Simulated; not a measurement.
# I3CsGe, B3LYP5: a self-consistent calculation at fixed positions

Program: an electronic-structure code (development build), plane waves with its own PAW datasets. The cell matches entry 4123710 of the Crystallography Open Database, at 1.004 times its volume per atom.

## Input

Lengths are in Å, energies in eV and positions fractional. Keys for the starting density, mixing and convergence are left out.

```yaml
crystal:
  lattice:
    - [4.184846, 2.416118, 3.541463]
    - [-4.184846, 2.416118, 3.541463]
    - [0.0, -4.832245, 3.541463]
  atoms:
    - { symbol: I, position: [0.50693, 0.99874, 0.50693] }
    - { symbol: I, position: [0.50693, 0.50693, 0.99874] }
    - { symbol: I, position: [0.99874, 0.50693, 0.50693] }
    - { symbol: Cs, position: [0.01, 0.01, 0.01] }
    - { symbol: Ge, position: [0.53943, 0.53943, 0.53943] }
kpoints:
  mp_grid: { grid: [2, 2, 2], shift: [0, 0, 0] }
magnetization:
  spin_polarized: false
scf:
  occupations: { method: cold, width: 0.087 }
hamiltonian:
  pseudopotentials: { kind: paw }
  xc: b3lyp5
basis:
  ecutwfc: 420
```

## Result

The hybrid ran on the mesh above. Its free energy and density were then corrected to a 3×3×3 mesh, by adding the change that a BLYP run showed between the two meshes.

- Free energy: -32553.7341 eV per cell, -6510.7468 eV per atom (its zero depends on the PAW datasets)
- Valence electrons: 74
- k-points at the start of the run: 4
- Spin: not polarised

Electrons near each atom are the smooth valence density's integral over a sphere (radii in Å: I 1.40, Cs 1.40, Ge 1.40). The spheres may overlap, only waves up to 11 Å⁻¹ are summed, and the values aren't ionic charges.

| Atom | Electrons |
|---|---|
| I 1 | 15.12 |
| I 2 | 15.12 |
| I 3 | 15.12 |
| Cs 4 | 6.64 |
| Ge 5 | 12.55 |

Long-wave Fourier components of the smooth valence density, as its integral over the cell times exp(-iG·r), in electrons:

| h k l | d, Å | Re | Im |
|---|---|---|---|
| 0 0 1 | 5.988 | -20.2 | 4.01 |
| 0 1 0 | 5.988 | -20.2 | 4.01 |
| 1 0 0 | 5.988 | -20.2 | 4.01 |
| 0 1 1 | 4.285 | 1.83 | -6.15 |
| 1 1 0 | 4.285 | 1.83 | -6.15 |
| 1 0 1 | 4.285 | 1.83 | -6.15 |
| 0 1 -1 | 4.185 | 3.20 | 0.00 |
| 1 0 -1 | 4.185 | 3.20 | 0.00 |
| 1 -1 0 | 4.185 | 3.20 | 0.00 |
| 1 1 1 | 3.542 | 30.7 | 3.55 |
| 1 1 -1 | 3.430 | 27.6 | 1.38 |
| 1 -1 1 | 3.430 | 27.6 | 1.38 |
| 1 -1 -1 | 3.430 | 27.6 | -1.38 |
| 0 0 2 | 2.994 | 41.6 | -6.47 |

This state isn't known to be the ground state.
